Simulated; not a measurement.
# Cl8Be2, PBE: a self-consistent calculation at fixed positions

Program: an electronic-structure code (development build), plane waves with its own PAW datasets. The cell is a known structure type with other elements put in, at an estimated volume. It was generated, and needn't be a real material.

## Input

Lengths are in Å, energies in eV and positions fractional. Keys for the starting density, mixing and convergence are left out.

```yaml
crystal:
  lattice:
    - [-4.03915, 4.03915, 3.642284]
    - [4.03915, -4.03915, 3.642284]
    - [4.03915, 4.03915, -3.642284]
  atoms:
    - { symbol: Cl, position: [0.361, 0.804, 0.557] }
    - { symbol: Cl, position: [0.804, 0.747, 0.443] }
    - { symbol: Cl, position: [0.747, 0.804, 0.943] }
    - { symbol: Cl, position: [0.804, 0.361, 0.057] }
    - { symbol: Cl, position: [0.639, 0.196, 0.443] }
    - { symbol: Cl, position: [0.196, 0.639, 0.943] }
    - { symbol: Cl, position: [0.253, 0.196, 0.057] }
    - { symbol: Cl, position: [0.196, 0.253, 0.557] }
    - { symbol: Be, position: [0.125, 0.875, 0.25] }
    - { symbol: Be, position: [0.875, 0.125, 0.75] }
kpoints:
  mp_grid: { grid: [4, 4, 3], shift: [0.0, 0.0, 0.5] }
magnetization:
  spin_polarized: false
scf:
  occupations: { method: fermi_dirac, width: 0.0178 }
  lower_state_search: "off"
hamiltonian:
  pseudopotentials: { kind: paw }
  xc: pbe
basis:
  ecutwfc: 420
```

## Result

- Free energy: -8821.0371 eV per cell, -882.1037 eV per atom (its zero depends on the PAW datasets)
- Energy extrapolated to zero smearing: -8821.0290 eV per cell
- Valence electrons: 60
- k-points at the start of the run: 17
- Spin: not polarised

Electrons near each atom are the smooth valence density's integral over a sphere (radii in Å: Cl 1.28, Be 1.31). The spheres may overlap, only waves up to 11 Å⁻¹ are summed, and the values aren't ionic charges.

| Atom | Electrons |
|---|---|
| Cl 1 | 5.99 |
| Cl 2 | 5.99 |
| Cl 3 | 5.99 |
| Cl 4 | 5.99 |
| Cl 5 | 5.99 |
| Cl 6 | 5.99 |
| Cl 7 | 5.99 |
| Cl 8 | 5.99 |
| Be 9 | 1.03 |
| Be 10 | 1.03 |

Long-wave Fourier components of the smooth valence density, as its integral over the cell times exp(-iG·r), in electrons:

| h k l | d, Å | Re | Im |
|---|---|---|---|
| 0 1 0 | 5.410 | 1.59 | 0.00 |
| 0 1 -1 | 5.410 | -1.59 | 0.00 |
| 1 0 0 | 5.410 | 1.59 | 0.00 |
| 1 0 -1 | 5.410 | 1.59 | 0.00 |
| 1 -1 1 | 4.039 | -5.71 | 0.00 |
| 1 -1 -1 | 4.039 | 5.71 | 0.00 |
| 0 1 1 | 3.237 | -8.24 | 0.00 |
| 0 1 -2 | 3.237 | 8.24 | 0.00 |
| 1 0 1 | 3.237 | 8.24 | 0.00 |
| 1 0 -2 | 3.237 | 8.24 | 0.00 |
| 1 -2 0 | 3.237 | 8.24 | 0.00 |
| 1 -2 1 | 3.237 | 8.24 | 0.00 |
| 2 -1 0 | 3.237 | 8.24 | 0.00 |
| 2 -1 -1 | 3.237 | -8.24 | 0.00 |

This state isn't known to be the ground state.
